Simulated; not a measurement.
# Nb2Rb2Br6, PBE: a self-consistent calculation at fixed positions

Program: an electronic-structure code (development build), plane waves with its own PAW datasets. The cell is a slab in vacuum. It was generated, and needn't be a real material.

## Input

Lengths are in Å, energies in eV and positions fractional. Keys for the starting density, mixing and convergence are left out.

```yaml
crystal:
  lattice:
    - [7.487572, 0.0, 0.0]
    - [-0.112818, -6.377542, 0.0]
    - [0.0, 0.0, 23.45006462]
  atoms:
    - { symbol: Nb, position: [0.263464, 0.983787, 0.51163233] }
    - { symbol: Nb, position: [0.265528, 0.501889, 0.50849664] }
    - { symbol: Rb, position: [0.750809, 0.811093, 0.59606147] }
    - { symbol: Rb, position: [0.728246, 0.215715, 0.40393853] }
    - { symbol: Br, position: [0.056877, 0.25067, 0.54076252] }
    - { symbol: Br, position: [0.004882, 0.736127, 0.46550423] }
    - { symbol: Br, position: [0.275912, 0.261089, 0.41787486] }
    - { symbol: Br, position: [0.508862, 0.808548, 0.47047119] }
    - { symbol: Br, position: [0.533265, 0.247468, 0.56905494] }
    - { symbol: Br, position: [0.252967, 0.764251, 0.59180548] }
kpoints:
  mp_grid: { grid: [3, 3, 1], shift: [0.5, 0.5, 0.0] }
magnetization:
  spin_polarized: false
scf:
  occupations: { method: fermi_dirac }
hamiltonian:
  pseudopotentials: { kind: paw }
  xc: pbe
basis:
  ecutwfc: 420
```

## Result

- Free energy: -32345.2928 eV per cell, -3234.5293 eV per atom (its zero depends on the PAW datasets)
- Energy extrapolated to zero smearing: -32345.0932 eV per cell
- Valence electrons: 86
- k-points at the start of the run: 5
- Spin: not polarised

Electrons near each atom are the smooth valence density's integral over a sphere (radii in Å: Nb 1.40, Rb 1.40, Br 1.40). The spheres may overlap, only waves up to 11 Å⁻¹ are summed, and the values aren't ionic charges.

| Atom | Electrons |
|---|---|
| Nb 1 | 11.68 |
| Nb 2 | 11.48 |
| Rb 3 | 7.44 |
| Rb 4 | 7.42 |
| Br 5 | 6.41 |
| Br 6 | 6.14 |
| Br 7 | 6.15 |
| Br 8 | 6.28 |
| Br 9 | 6.07 |
| Br 10 | 6.34 |

Long-wave Fourier components of the smooth valence density, as its integral over the cell times exp(-iG·r), in electrons:

| h k l | d, Å | Re | Im |
|---|---|---|---|
| 0 0 1 | 23.450 | -78.5 | 3.91 |
| 0 0 2 | 11.725 | 59.1 | -6.63 |
| 0 0 3 | 7.817 | -34.7 | 7.53 |
| 1 0 0 | 7.486 | -4.53 | -21.0 |
| 1 0 1 | 7.132 | 5.51 | 21.0 |
| 1 0 -1 | 7.132 | 2.09 | 21.9 |
| 0 1 0 | 6.378 | 5.91 | 0.46 |
| 1 0 2 | 6.310 | -5.02 | -21.8 |
| 1 0 -2 | 6.310 | 1.16 | -23.2 |
| 0 1 1 | 6.154 | -12.5 | 0.24 |
| 0 1 -1 | 6.154 | 2.45 | -1.94 |
| 0 0 4 | 5.862 | 13.5 | -6.79 |
| 0 1 2 | 5.602 | 13.6 | 0.17 |
| 0 1 -2 | 5.602 | -8.05 | 3.66 |

This state isn't known to be the ground state.
